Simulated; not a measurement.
# Eu4, r2SCAN: a self-consistent calculation at fixed positions

Program: an electronic-structure code (development build), plane waves with its own PAW datasets. The cell is strained, with displaced atoms. It was generated, and needn't be a real material.

## Input

Lengths are in Å, energies in eV and positions fractional. Keys for the starting density, mixing and convergence are left out.

```yaml
crystal:
  lattice:
    - [-2.282247, 6.84762, 2.016069]
    - [2.284919, 2.014101, 6.856194]
    - [2.219141, 2.385206, -2.387174]
  atoms:
    - { symbol: Eu, position: [0.989992, 0.01419, 0.031019] }
    - { symbol: Eu, position: [0.51917, 0.516873, 0.090055] }
    - { symbol: Eu, position: [0.503967, 0.014658, 0.481439] }
    - { symbol: Eu, position: [0.944127, 0.552229, 0.608157] }
kpoints:
  mp_grid: { grid: [3, 3, 5], shift: [0.5, 0.5, 0.5] }
magnetization:
  spin_polarized: false
scf:
  occupations: { method: fermi_dirac, width: 0.0277 }
  lower_state_search: standard
hamiltonian:
  pseudopotentials: { kind: paw }
  xc: r2scan
basis:
  ecutwfc: 500
```

## Result

- Free energy: -35089.1400 eV per cell, -8772.2850 eV per atom (its zero depends on the PAW datasets)
- Energy extrapolated to zero smearing: -35089.1005 eV per cell
- Valence electrons: 68
- k-points at the start of the run: 23
- Spin: not polarised

Electrons near each atom are the smooth valence density's integral over a sphere (radii in Å: Eu 1.40). The spheres may overlap, only waves up to 11 Å⁻¹ are summed, and the values aren't ionic charges.

| Atom | Electrons |
|---|---|
| Eu 1 | 14.63 |
| Eu 2 | 14.63 |
| Eu 3 | 14.63 |
| Eu 4 | 14.64 |

Long-wave Fourier components of the smooth valence density, as its integral over the cell times exp(-iG·r), in electrons:

| h k l | d, Å | Re | Im |
|---|---|---|---|
| 0 1 0 | 6.486 | 0.74 | 3.66 |
| 1 0 0 | 6.481 | -0.82 | 8.15 |
| 1 1 0 | 6.270 | -0.28 | -2.30 |
| 0 1 -1 | 3.824 | 0.66 | 2.45 |
| 1 0 1 | 3.823 | 3.05 | 10.5 |
| 1 -1 0 | 3.787 | 2.44 | -6.33 |
| 0 0 1 | 3.719 | 0.63 | -2.45 |
| 1 2 0 | 3.661 | 0.28 | 1.32 |
| 2 1 0 | 3.658 | 1.33 | -1.43 |
| 1 -1 1 | 3.397 | 40.3 | -4.32 |
| 0 2 0 | 3.243 | 38.1 | -12.0 |
| 2 0 0 | 3.240 | 37.9 | 4.91 |
| 1 1 -1 | 3.199 | 37.0 | 9.24 |
| 1 1 1 | 3.199 | 35.0 | -15.6 |

This state isn't known to be the ground state.
